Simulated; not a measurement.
# Mn4Au2, PBE: a self-consistent calculation at fixed positions

Program: an electronic-structure code (development build), plane waves with its own PAW datasets. The cell is strained, with displaced atoms. It was generated, and needn't be a real material.

## Input

Lengths are in Å, energies in eV and positions fractional. Keys for the starting density, mixing and convergence are left out.

```yaml
crystal:
  lattice:
    - [-1.596273, 1.674676, 4.135868]
    - [3.243666, -0.00931, 0.023552]
    - [-0.01862, 6.525909, 0.060088]
  atoms:
    - { symbol: Mn, position: [0.645874, 0.342382, 0.838495] }
    - { symbol: Mn, position: [0.657058, 0.282384, 0.328381] }
    - { symbol: Mn, position: [0.330051, 0.65184, 0.648417] }
    - { symbol: Mn, position: [0.343234, 0.685, 0.173488] }
    - { symbol: Au, position: [0.008059, 0.061445, 0.004842] }
    - { symbol: Au, position: [0.049793, 0.98794, 0.469284] }
kpoints:
  mp_grid: { grid: [4, 6, 3], shift: [0.0, 0.0, 0.5] }
magnetization:
  spin_polarized: false
scf:
  occupations: { method: gaussian, width: 0.2743 }
  lower_state_search: "off"
hamiltonian:
  pseudopotentials: { kind: paw }
  xc: pbe
basis:
  ecutwfc: 420
```

## Result

- Free energy: -41889.9130 eV per cell, -6981.6522 eV per atom (its zero depends on the PAW datasets)
- Energy extrapolated to zero smearing: -41889.6947 eV per cell
- Valence electrons: 98
- k-points at the start of the run: 38
- Spin: not polarised

Electrons near each atom are the smooth valence density's integral over a sphere (radii in Å: Mn 1.40, Au 1.40). The spheres may overlap, only waves up to 11 Å⁻¹ are summed, and the values aren't ionic charges.

| Atom | Electrons |
|---|---|
| Mn 1 | 14.36 |
| Mn 2 | 14.67 |
| Mn 3 | 14.50 |
| Mn 4 | 14.75 |
| Au 5 | 18.06 |
| Au 6 | 18.16 |

Long-wave Fourier components of the smooth valence density, as its integral over the cell times exp(-iG·r), in electrons:

| h k l | d, Å | Re | Im |
|---|---|---|---|
| 0 0 1 | 6.031 | -0.75 | -5.27 |
| 1 0 1 | 4.248 | 0.03 | 3.45 |
| 1 0 0 | 4.132 | 1.55 | -6.22 |
| 1 0 2 | 3.054 | 3.71 | -2.26 |
| 0 1 0 | 3.034 | 4.67 | -4.41 |
| 0 0 2 | 3.015 | 3.25 | 3.21 |
| 1 -1 0 | 3.004 | 0.90 | 0.32 |
| 1 0 -1 | 2.927 | 0.88 | 6.20 |
| 1 -1 1 | 2.865 | 3.40 | 7.24 |
| 0 1 1 | 2.864 | -0.83 | -12.0 |
| 0 1 -1 | 2.579 | -0.93 | 1.06 |
| 1 -1 -1 | 2.542 | 0.70 | 1.66 |
| 1 -1 2 | 2.307 | 50.9 | 2.75 |
| 0 1 2 | 2.293 | 48.2 | 3.25 |

This state isn't known to be the ground state.
